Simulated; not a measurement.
# SrS6AgP2, PBE: a self-consistent calculation at fixed positions

Program: an electronic-structure code (development build), plane waves with its own PAW datasets. The cell is a known structure type with other elements put in, then strained and with its atoms displaced. It was generated, and needn't be a real material.

## Input

Lengths are in Å, energies in eV and positions fractional. Keys for the starting density, mixing and convergence are left out.

```yaml
crystal:
  lattice:
    - [6.218669, 0.080469, -0.037659]
    - [3.039399, -5.39568, -0.07065]
    - [2.021386, -0.037212, -6.556529]
  atoms:
    - { symbol: Sr, position: [0.327569, 0.349309, 0.002489] }
    - { symbol: S, position: [0.381979, 0.663439, 0.739771] }
    - { symbol: S, position: [0.952292, 0.665754, 0.263783] }
    - { symbol: Ag, position: [0.671449, 0.664363, 0.00182] }
    - { symbol: S, position: [0.727051, 0.05492, 0.745065] }
    - { symbol: S, position: [0.227473, 0.047281, 0.255145] }
    - { symbol: P, position: [0.057475, 0.984697, 0.831579] }
    - { symbol: P, position: [0.947696, 0.997606, 0.162242] }
    - { symbol: S, position: [0.552232, 0.323214, 0.26305] }
    - { symbol: S, position: [0.120688, 0.323989, 0.742543] }
kpoints:
  mp_grid: { grid: [4, 4, 3], shift: [0.0, 0.0, 0.5] }
magnetization:
  spin_polarized: false
scf:
  occupations: { method: fermi_dirac }
  lower_state_search: "off"
hamiltonian:
  pseudopotentials: { kind: paw }
  xc: pbe
basis:
  ecutwfc: 420
```

## Result

- Free energy: -18059.8520 eV per cell, -1805.9852 eV per atom (its zero depends on the PAW datasets)
- Energy extrapolated to zero smearing: -18059.7620 eV per cell
- Valence electrons: 75
- k-points at the start of the run: 26
- Spin: not polarised

Electrons near each atom are the smooth valence density's integral over a sphere (radii in Å: Sr 1.40, S 1.32, Ag 1.40, P 1.39). The spheres may overlap, only waves up to 11 Å⁻¹ are summed, and the values aren't ionic charges.

| Atom | Electrons |
|---|---|
| Sr 1 | 8.62 |
| S 2 | 5.43 |
| S 3 | 5.42 |
| Ag 4 | 17.83 |
| S 5 | 5.34 |
| S 6 | 5.32 |
| P 7 | 5.10 |
| P 8 | 5.03 |
| S 9 | 5.24 |
| S 10 | 5.25 |

Long-wave Fourier components of the smooth valence density, as its integral over the cell times exp(-iG·r), in electrons:

| h k l | d, Å | Re | Im |
|---|---|---|---|
| 0 0 1 | 6.543 | 27.6 | -0.23 |
| 0 1 0 | 5.434 | -5.99 | 5.16 |
| 1 0 0 | 5.273 | -4.82 | 4.29 |
| 1 1 0 | 5.140 | -5.07 | -3.71 |
| 1 0 1 | 4.747 | -5.91 | 6.68 |
| 1 1 1 | 4.705 | -6.59 | -5.49 |
| 0 1 1 | 4.221 | -8.38 | 7.92 |
| 0 1 -1 | 4.141 | -8.51 | 7.78 |
| 1 0 -1 | 3.669 | -8.62 | 8.29 |
| 1 1 -1 | 3.598 | -8.82 | -8.60 |
| 0 0 2 | 3.272 | -0.79 | -0.20 |
| 1 1 2 | 3.175 | -10.3 | -8.75 |
| 1 0 2 | 3.171 | -9.35 | 9.51 |
| 1 -1 0 | 3.134 | 21.1 | -0.29 |

This state isn't known to be the ground state.
